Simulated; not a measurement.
# Cl8SbI3, revPBE: a self-consistent calculation at fixed positions

Program: an electronic-structure code (development build), plane waves with its own PAW datasets. The cell is strained, with displaced atoms. It was generated, and needn't be a real material.

## Input

Lengths are in Å, energies in eV and positions fractional. Keys for the starting density, mixing and convergence are left out.

```yaml
crystal:
  lattice:
    - [7.02018, -0.004378, 0.000513]
    - [1.026973, 6.963598, -0.011056]
    - [0.963384, 0.06644, 7.632073]
  atoms:
    - { symbol: Cl, position: [0.524315, 0.268809, 0.928254] }
    - { symbol: Cl, position: [0.523622, 0.749539, 0.080706] }
    - { symbol: Cl, position: [0.812066, 0.247528, 0.495011] }
    - { symbol: Cl, position: [0.159996, 0.800623, 0.511018] }
    - { symbol: Cl, position: [0.716482, 0.722265, 0.454922] }
    - { symbol: Cl, position: [0.28734, 0.332847, 0.54258] }
    - { symbol: Sb, position: [0.994053, 0.486907, 0.523573] }
    - { symbol: I, position: [0.988766, 0.005849, 0.000263] }
    - { symbol: I, position: [0.644285, 0.256756, 0.175864] }
    - { symbol: I, position: [0.361555, 0.74466, 0.831491] }
    - { symbol: Cl, position: [0.119822, 0.475804, 0.183003] }
    - { symbol: Cl, position: [0.894227, 0.526202, 0.794051] }
kpoints:
  mp_grid: { grid: [3, 3, 3], shift: [0.5, 0.5, 0.5] }
magnetization:
  spin_polarized: false
scf:
  occupations: { method: fermi_dirac }
  lower_state_search: "off"
hamiltonian:
  pseudopotentials: { kind: paw }
  xc: revpbe
basis:
  ecutwfc: 420
```

## Result

- Free energy: -37708.9970 eV per cell, -3142.4164 eV per atom (its zero depends on the PAW datasets)
- Energy extrapolated to zero smearing: -37708.9952 eV per cell
- Valence electrons: 122
- k-points at the start of the run: 14
- Spin: not polarised

Electrons near each atom are the smooth valence density's integral over a sphere (radii in Å: Cl 1.28, Sb 1.40, I 1.40). The spheres may overlap, only waves up to 11 Å⁻¹ are summed, and the values aren't ionic charges.

| Atom | Electrons |
|---|---|
| Cl 1 | 6.33 |
| Cl 2 | 6.18 |
| Cl 3 | 6.28 |
| Cl 4 | 6.14 |
| Cl 5 | 6.19 |
| Cl 6 | 6.32 |
| Sb 7 | 13.44 |
| I 8 | 14.96 |
| I 9 | 15.11 |
| I 10 | 14.95 |
| Cl 11 | 6.15 |
| Cl 12 | 6.39 |

Long-wave Fourier components of the smooth valence density, as its integral over the cell times exp(-iG·r), in electrons:

| h k l | d, Å | Re | Im |
|---|---|---|---|
| 0 0 1 | 7.632 | 7.42 | 1.63 |
| 0 1 0 | 6.964 | -14.0 | -0.87 |
| 1 0 0 | 6.893 | 9.47 | 3.73 |
| 1 0 1 | 5.460 | -0.26 | 3.09 |
| 1 1 0 | 5.293 | 16.7 | -0.11 |
| 0 1 1 | 5.163 | 4.15 | -2.06 |
| 0 1 -1 | 5.126 | 40.9 | 2.71 |
| 1 0 -1 | 4.829 | -30.0 | -1.73 |
| 1 -1 0 | 4.582 | -21.7 | 2.21 |
| 1 1 1 | 4.568 | 42.9 | -0.24 |
| 1 1 -1 | 4.159 | 16.4 | 1.93 |
| 1 -1 1 | 4.069 | 7.57 | -0.07 |
| 0 0 2 | 3.816 | 23.4 | -4.06 |
| 1 -1 -1 | 3.801 | 13.9 | 4.15 |

This state isn't known to be the ground state.
